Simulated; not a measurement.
# DyPd3, PBEsol: a self-consistent calculation at fixed positions

Program: an electronic-structure code (development build), plane waves with its own PAW datasets. The cell is a known structure type with other elements put in, at an estimated volume. It was generated, and needn't be a real material.

## Input

Lengths are in Å, energies in eV and positions fractional. Keys for the starting density, mixing and convergence are left out.

```yaml
crystal:
  lattice:
    - [4.059576, 0.0, 0.0]
    - [0.0, 4.059576, 0.0]
    - [0.0, 0.0, 4.059576]
  atoms:
    - { symbol: Dy, position: [0.0, 0.0, 0.0] }
    - { symbol: Pd, position: [0.0, 0.5, 0.5] }
    - { symbol: Pd, position: [0.5, 0.0, 0.5] }
    - { symbol: Pd, position: [0.5, 0.5, 0.0] }
kpoints:
  mp_grid: { grid: [5, 5, 5], shift: [0.0, 0.0, 0.0] }
magnetization:
  spin_polarized: false
scf:
  occupations: { method: fermi_dirac }
  lower_state_search: "off"
hamiltonian:
  pseudopotentials: { kind: paw }
  xc: pbesol
basis:
  ecutwfc: 420
```

## Result

- Free energy: -31215.7918 eV per cell, -7803.9479 eV per atom (its zero depends on the PAW datasets)
- Energy extrapolated to zero smearing: -31215.3617 eV per cell
- Valence electrons: 74
- k-points at the start of the run: 10
- Spin: not polarised

Electrons near each atom are the smooth valence density's integral over a sphere (radii in Å: Dy 1.40, Pd 1.40). The spheres may overlap, only waves up to 11 Å⁻¹ are summed, and the values aren't ionic charges.

| Atom | Electrons |
|---|---|
| Dy 1 | 18.13 |
| Pd 2 | 17.36 |
| Pd 3 | 17.36 |
| Pd 4 | 17.36 |

Long-wave Fourier components of the smooth valence density, as its integral over the cell times exp(-iG·r), in electrons:

| h k l | d, Å | Re | Im |
|---|---|---|---|
| 0 0 1 | 4.060 | 1.05 | 0.00 |
| 0 1 0 | 4.060 | 1.05 | 0.00 |
| 1 0 0 | 4.060 | 1.05 | 0.00 |
| 0 1 1 | 2.871 | 1.01 | 0.00 |
| 0 1 -1 | 2.871 | 1.01 | 0.00 |
| 1 0 1 | 2.871 | 1.01 | 0.00 |
| 1 0 -1 | 2.871 | 1.01 | 0.00 |
| 1 1 0 | 2.871 | 1.01 | 0.00 |
| 1 -1 0 | 2.871 | 1.01 | 0.00 |
| 1 1 1 | 2.344 | 37.6 | 0.00 |
| 1 1 -1 | 2.344 | 37.6 | 0.00 |
| 1 -1 1 | 2.344 | 37.6 | 0.00 |
| 1 -1 -1 | 2.344 | 37.6 | 0.00 |
| 0 0 2 | 2.030 | 31.4 | 0.00 |

This state isn't known to be the ground state.
